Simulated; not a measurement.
# Ba2Ir, RPBE with spin-orbit coupling: a self-consistent calculation at fixed positions

Program: an electronic-structure code (development build), plane waves with its own PAW datasets. The cell is a known structure type with other elements put in, at an estimated volume. It was generated, and needn't be a real material.

## Input

Lengths are in Å, energies in eV and positions fractional. Keys for the starting density, mixing and convergence are left out.

```yaml
crystal:
  lattice:
    - [2.07019751, 3.58567963, 0.0]
    - [-2.07019751, 3.58567963, 0.0]
    - [0.0, -2.39045376, 7.68166954]
  atoms:
    - { symbol: Ba, position: [0.26647, 0.26647, 0.79941] }
    - { symbol: Ba, position: [0.73353, 0.73353, 0.20059] }
    - { symbol: Ir, position: [0.0, 0.0, 0.0], spin: 1, spin_axis: [0.0, -0.29713, 0.95484] }
kpoints:
  mp_grid: { grid: [5, 5, 3], shift: [0.0, 0.0, 0.0] }
magnetization:
  noncollinear: true
  spin_orbit: true
scf:
  occupations: { method: fermi_dirac }
hamiltonian:
  pseudopotentials: { kind: paw_fr }
  xc: rpbe
basis:
  ecutwfc: 420
```

## Result

- Free energy: -23907.7983 eV per cell, -7969.2661 eV per atom (its zero depends on the PAW datasets)
- Energy extrapolated to zero smearing: -23907.7657 eV per cell
- Valence electrons: 37
- k-points at the start of the run: 24
- Spin: spinor wavefunctions, with every site's spin moment under 0.01 μB

Electrons near each atom are the smooth valence density's integral over a sphere (radii in Å: Ba 1.40, Ir 1.40). The spheres may overlap, only waves up to 11 Å⁻¹ are summed, and the values aren't ionic charges.

| Atom | Electrons |
|---|---|
| Ba 1 | 7.59 |
| Ba 2 | 7.59 |
| Ir 3 | 16.24 |

Long-wave Fourier components of the smooth valence density, as its integral over the cell times exp(-iG·r), in electrons:

| h k l | d, Å | Re | Im |
|---|---|---|---|
| 0 0 1 | 7.682 | 20.9 | 0.00 |
| 0 0 2 | 3.841 | 4.11 | 0.00 |
| 0 1 0 | 3.543 | 10.8 | 0.00 |
| 1 0 0 | 3.543 | 10.8 | 0.00 |
| 1 1 -1 | 3.543 | 10.8 | 0.00 |
| 0 1 -1 | 3.424 | 2.95 | 0.00 |
| 1 0 -1 | 3.424 | 2.95 | 0.00 |
| 1 1 0 | 3.424 | 2.95 | 0.00 |
| 0 1 1 | 3.044 | 16.7 | 0.00 |
| 1 0 1 | 3.044 | 16.7 | 0.00 |
| 1 1 -2 | 3.044 | 16.7 | 0.00 |
| 0 1 -2 | 2.830 | 6.44 | 0.00 |
| 1 0 -2 | 2.830 | 6.44 | 0.00 |
| 1 1 1 | 2.830 | 6.44 | 0.00 |

This state isn't known to be the ground state.
